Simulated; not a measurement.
# Mg4Au4Eu4, PBE: a self-consistent calculation at fixed positions

Program: an electronic-structure code (development build), plane waves with its own PAW datasets. The cell is a known structure type with other elements put in, then strained and with its atoms displaced. It was generated, and needn't be a real material.

## Input

Lengths are in Å, energies in eV and positions fractional. Keys for the starting density, mixing and convergence are left out.

```yaml
crystal:
  lattice:
    - [7.627501, 0.065752, -0.151306]
    - [0.038401, 4.678684, -0.041427]
    - [-0.17387, -0.081512, 9.086859]
  atoms:
    - { symbol: Mg, position: [0.122166, 0.261962, 0.054685] }
    - { symbol: Mg, position: [0.362607, 0.759874, 0.57104] }
    - { symbol: Mg, position: [0.638465, 0.2499, 0.44848] }
    - { symbol: Mg, position: [0.853973, 0.73448, 0.930398] }
    - { symbol: Au, position: [0.272509, 0.24315, 0.391326] }
    - { symbol: Au, position: [0.214051, 0.75933, 0.88055] }
    - { symbol: Au, position: [0.778747, 0.257741, 0.114749] }
    - { symbol: Au, position: [0.730814, 0.759961, 0.627266] }
    - { symbol: Eu, position: [0.012115, 0.276366, 0.672142] }
    - { symbol: Eu, position: [0.464061, 0.749362, 0.18305] }
    - { symbol: Eu, position: [0.529286, 0.255897, 0.827144] }
    - { symbol: Eu, position: [0.975577, 0.775343, 0.322272] }
kpoints:
  mp_grid: { grid: [3, 4, 2], shift: [0.0, 0.5, 0.5] }
magnetization:
  spin_polarized: false
scf:
  occupations: { method: fermi_dirac }
  lower_state_search: "off"
hamiltonian:
  pseudopotentials: { kind: paw }
  xc: pbe
basis:
  ecutwfc: 420
```

## Result

- Free energy: -95338.9312 eV per cell, -7944.9109 eV per atom (its zero depends on the PAW datasets)
- Energy extrapolated to zero smearing: -95337.0988 eV per cell
- Valence electrons: 184
- k-points at the start of the run: 12
- Spin: not polarised

Electrons near each atom are the smooth valence density's integral over a sphere (radii in Å: Mg 1.40, Au 1.40, Eu 1.40). The spheres may overlap, only waves up to 11 Å⁻¹ are summed, and the values aren't ionic charges.

| Atom | Electrons |
|---|---|
| Mg 1 | 8.91 |
| Mg 2 | 8.88 |
| Mg 3 | 8.89 |
| Mg 4 | 8.92 |
| Au 5 | 17.80 |
| Au 6 | 17.80 |
| Au 7 | 17.81 |
| Au 8 | 17.83 |
| Eu 9 | 14.68 |
| Eu 10 | 14.65 |
| Eu 11 | 14.66 |
| Eu 12 | 14.66 |

Long-wave Fourier components of the smooth valence density, as its integral over the cell times exp(-iG·r), in electrons:

| h k l | d, Å | Re | Im |
|---|---|---|---|
| 0 0 1 | 9.081 | -0.39 | 3.16 |
| 1 0 0 | 7.622 | 3.24 | 1.73 |
| 1 0 -1 | 5.953 | 7.48 | 1.17 |
| 1 0 1 | 5.730 | 2.21 | 1.65 |
| 0 1 0 | 4.678 | 0.26 | -0.05 |
| 0 0 2 | 4.540 | -1.36 | -0.09 |
| 0 1 -1 | 4.188 | 5.52 | 3.12 |
| 0 1 1 | 4.129 | -11.4 | -1.82 |
| 1 1 0 | 4.016 | 1.15 | -1.45 |
| 1 0 -2 | 3.969 | -32.5 | -1.52 |
| 1 -1 0 | 3.958 | -3.08 | -1.45 |
| 1 0 2 | 3.836 | 33.5 | -1.81 |
| 2 0 0 | 3.811 | -13.5 | 1.78 |
| 1 1 -1 | 3.722 | 23.3 | 2.38 |

This state isn't known to be the ground state.
